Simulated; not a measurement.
# Sb2BaAl2, HSE06 with spin-orbit coupling: a self-consistent calculation at fixed positions

Program: an electronic-structure code (development build), plane waves with its own PAW datasets. The cell is a known structure type with other elements put in, at an estimated volume. It was generated, and needn't be a real material.

## Input

Lengths are in Å, energies in eV and positions fractional. Keys for the starting density, mixing and convergence are left out.

```yaml
crystal:
  lattice:
    - [0.0, 4.463129, 0.0]
    - [4.463129, 0.0, 0.0]
    - [2.231565, 2.231565, -7.173587]
  atoms:
    - { symbol: Sb, position: [0.36237, 0.36237, 0.27526] }
    - { symbol: Sb, position: [0.63763, 0.63763, 0.72474] }
    - { symbol: Ba, position: [0.0, 0.0, 0.0] }
    - { symbol: Al, position: [0.75, 0.25, 0.5] }
    - { symbol: Al, position: [0.25, 0.75, 0.5] }
kpoints:
  mp_grid: { grid: [3, 3, 2], shift: [0, 0, 0] }
magnetization:
  noncollinear: true
  spin_orbit: true
scf:
  occupations: { method: fermi_dirac }
hamiltonian:
  pseudopotentials: { kind: paw_fr }
  xc: hse06
basis:
  ecutwfc: 420
```

## Result

The hybrid ran on the mesh above. Its free energy and density were then corrected to a 4×4×3 mesh, by adding the change that a PBE run showed between the two meshes.

- Free energy: -20003.3119 eV per cell, -4000.6624 eV per atom (its zero depends on the PAW datasets)
- Valence electrons: 46
- k-points at the start of the run: 8
- Spin: spinor wavefunctions, with every site's spin moment under 0.01 μB

Electrons near each atom are the smooth valence density's integral over a sphere (radii in Å: Sb 1.40, Ba 1.40, Al 1.40). The spheres may overlap, only waves up to 11 Å⁻¹ are summed, and the values aren't ionic charges.

| Atom | Electrons |
|---|---|
| Sb 1 | 13.24 |
| Sb 2 | 13.24 |
| Ba 3 | 7.33 |
| Al 4 | 2.01 |
| Al 5 | 2.01 |

Long-wave Fourier components of the smooth valence density, as its integral over the cell times exp(-iG·r), in electrons:

| h k l | d, Å | Re | Im |
|---|---|---|---|
| 0 0 1 | 7.174 | -0.83 | 0.00 |
| 0 1 0 | 4.262 | -9.16 | 0.00 |
| 0 1 1 | 4.262 | -9.15 | 0.00 |
| 1 0 0 | 4.262 | -9.16 | 0.00 |
| 1 0 1 | 4.262 | -9.15 | 0.00 |
| 0 0 2 | 3.587 | -13.1 | 0.00 |
| 0 1 2 | 3.263 | 20.1 | 0.00 |
| 0 1 -1 | 3.263 | 20.1 | 0.00 |
| 1 0 2 | 3.263 | 20.1 | 0.00 |
| 1 0 -1 | 3.263 | 20.1 | 0.00 |
| 1 -1 0 | 3.156 | 21.1 | 0.00 |
| 1 1 1 | 3.156 | 21.1 | 0.00 |
| 1 -1 1 | 2.889 | 1.22 | 0.00 |
| 1 -1 -1 | 2.889 | 1.22 | 0.00 |

This state isn't known to be the ground state.
